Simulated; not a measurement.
# BaHgInH, revPBE: a self-consistent calculation at fixed positions

Program: an electronic-structure code (development build), plane waves with its own PAW datasets. The cell is a known structure type with other elements put in, at an estimated volume. It was generated, and needn't be a real material.

## Input

Lengths are in Å, energies in eV and positions fractional. Keys for the starting density, mixing and convergence are left out.

```yaml
crystal:
  lattice:
    - [2.328797, 4.033592, 0.0]
    - [-2.328797, 4.033592, 0.0]
    - [0.0, 0.0, 5.591526]
  atoms:
    - { symbol: Ba, position: [0.0, 0.0, 0.0] }
    - { symbol: Hg, position: [0.66667, 0.66666, 0.5395] }
    - { symbol: In, position: [0.33333, 0.33334, 0.4551] }
    - { symbol: H, position: [0.66667, 0.66666, 0.8703] }
kpoints:
  mp_grid: { grid: [5, 5, 3], shift: [0.0, 0.0, 0.5] }
magnetization:
  spin_polarized: false
scf:
  occupations: { method: fermi_dirac }
  lower_state_search: "off"
hamiltonian:
  pseudopotentials: { kind: paw }
  xc: revpbe
basis:
  ecutwfc: 420
```

## Result

- Free energy: -25400.7798 eV per cell, -6350.1949 eV per atom (its zero depends on the PAW datasets)
- Energy extrapolated to zero smearing: -25400.7314 eV per cell
- Valence electrons: 44
- k-points at the start of the run: 12
- Spin: not polarised

Electrons near each atom are the smooth valence density's integral over a sphere (radii in Å: Ba 1.40, Hg 1.40, In 1.40, H 0.66). The spheres may overlap, only waves up to 11 Å⁻¹ are summed, and the values aren't ionic charges.

| Atom | Electrons |
|---|---|
| Ba 1 | 7.35 |
| Hg 2 | 18.76 |
| In 3 | 11.54 |
| H 4 | 0.64 |

Long-wave Fourier components of the smooth valence density, as its integral over the cell times exp(-iG·r), in electrons:

| h k l | d, Å | Re | Im |
|---|---|---|---|
| 0 0 1 | 5.591 | -19.6 | 1.84 |
| 0 1 0 | 4.034 | -7.50 | 5.82 |
| 1 0 0 | 4.034 | -7.50 | 5.82 |
| 1 1 0 | 4.034 | -7.50 | -5.82 |
| 0 1 1 | 3.271 | 8.76 | -4.76 |
| 0 1 -1 | 3.271 | 19.3 | -3.25 |
| 1 0 1 | 3.271 | 8.76 | -4.76 |
| 1 0 -1 | 3.271 | 19.3 | -3.25 |
| 1 1 1 | 3.271 | 19.3 | 3.25 |
| 1 1 -1 | 3.271 | 8.76 | 4.76 |
| 0 0 2 | 2.796 | 19.2 | -1.05 |
| 1 -1 0 | 2.329 | 17.8 | 0.00 |
| 1 2 0 | 2.329 | 17.8 | 0.00 |
| 2 1 0 | 2.329 | 17.8 | 0.00 |

This state isn't known to be the ground state.
